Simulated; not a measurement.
# PbTeAu, PBE: a self-consistent calculation at fixed positions

Program: an electronic-structure code (development build), plane waves with its own PAW datasets. The cell is a known structure type with other elements put in, then strained and with its atoms displaced. It was generated, and needn't be a real material.

## Input

Lengths are in Å, energies in eV and positions fractional. Keys for the starting density, mixing and convergence are left out.

```yaml
crystal:
  lattice:
    - [-0.010628, 3.354268, 3.434685]
    - [3.454973, -0.054259, 3.478316]
    - [3.50092, 3.443846, -0.100206]
  atoms:
    - { symbol: Pb, position: [0.012095, 0.977384, 0.014359] }
    - { symbol: Te, position: [0.5157, 0.483087, 0.503975] }
    - { symbol: Au, position: [0.236765, 0.240886, 0.249664] }
kpoints:
  mp_grid: { grid: [5, 5, 5], shift: [0.0, 0.0, 0.0] }
magnetization:
  spin_polarized: false
scf:
  occupations: { method: fermi_dirac }
  lower_state_search: "off"
hamiltonian:
  pseudopotentials: { kind: paw }
  xc: pbe
basis:
  ecutwfc: 420
```

## Result

- Free energy: -32035.8836 eV per cell, -10678.6279 eV per atom (its zero depends on the PAW datasets)
- Energy extrapolated to zero smearing: -32035.8647 eV per cell
- Valence electrons: 49
- k-points at the start of the run: 63
- Spin: not polarised

Electrons near each atom are the smooth valence density's integral over a sphere (radii in Å: Pb 1.40, Te 1.40, Au 1.40). The spheres may overlap, only waves up to 11 Å⁻¹ are summed, and the values aren't ionic charges.

| Atom | Electrons |
|---|---|
| Pb 1 | 11.96 |
| Te 2 | 14.02 |
| Au 3 | 17.83 |

Long-wave Fourier components of the smooth valence density, as its integral over the cell times exp(-iG·r), in electrons:

| h k l | d, Å | Re | Im |
|---|---|---|---|
| 0 0 1 | 4.099 | -2.02 | -15.1 |
| 0 1 0 | 4.028 | -1.23 | -14.2 |
| 1 0 0 | 3.960 | -0.82 | -13.8 |
| 1 1 1 | 3.945 | -4.05 | 14.1 |
| 1 1 0 | 3.504 | 6.07 | -1.20 |
| 0 1 1 | 3.483 | 5.91 | 0.52 |
| 1 0 1 | 3.424 | 5.70 | -3.78 |
| 0 1 -1 | 2.501 | 23.3 | 2.94 |
| 1 0 -1 | 2.490 | 23.4 | 0.30 |
| 1 1 2 | 2.454 | 22.8 | 0.39 |
| 1 2 1 | 2.451 | 22.7 | 3.25 |
| 1 -1 0 | 2.430 | 22.4 | -2.54 |
| 2 1 1 | 2.400 | 22.1 | 0.65 |
| 1 1 -1 | 2.143 | -0.70 | -7.22 |

This state isn't known to be the ground state.
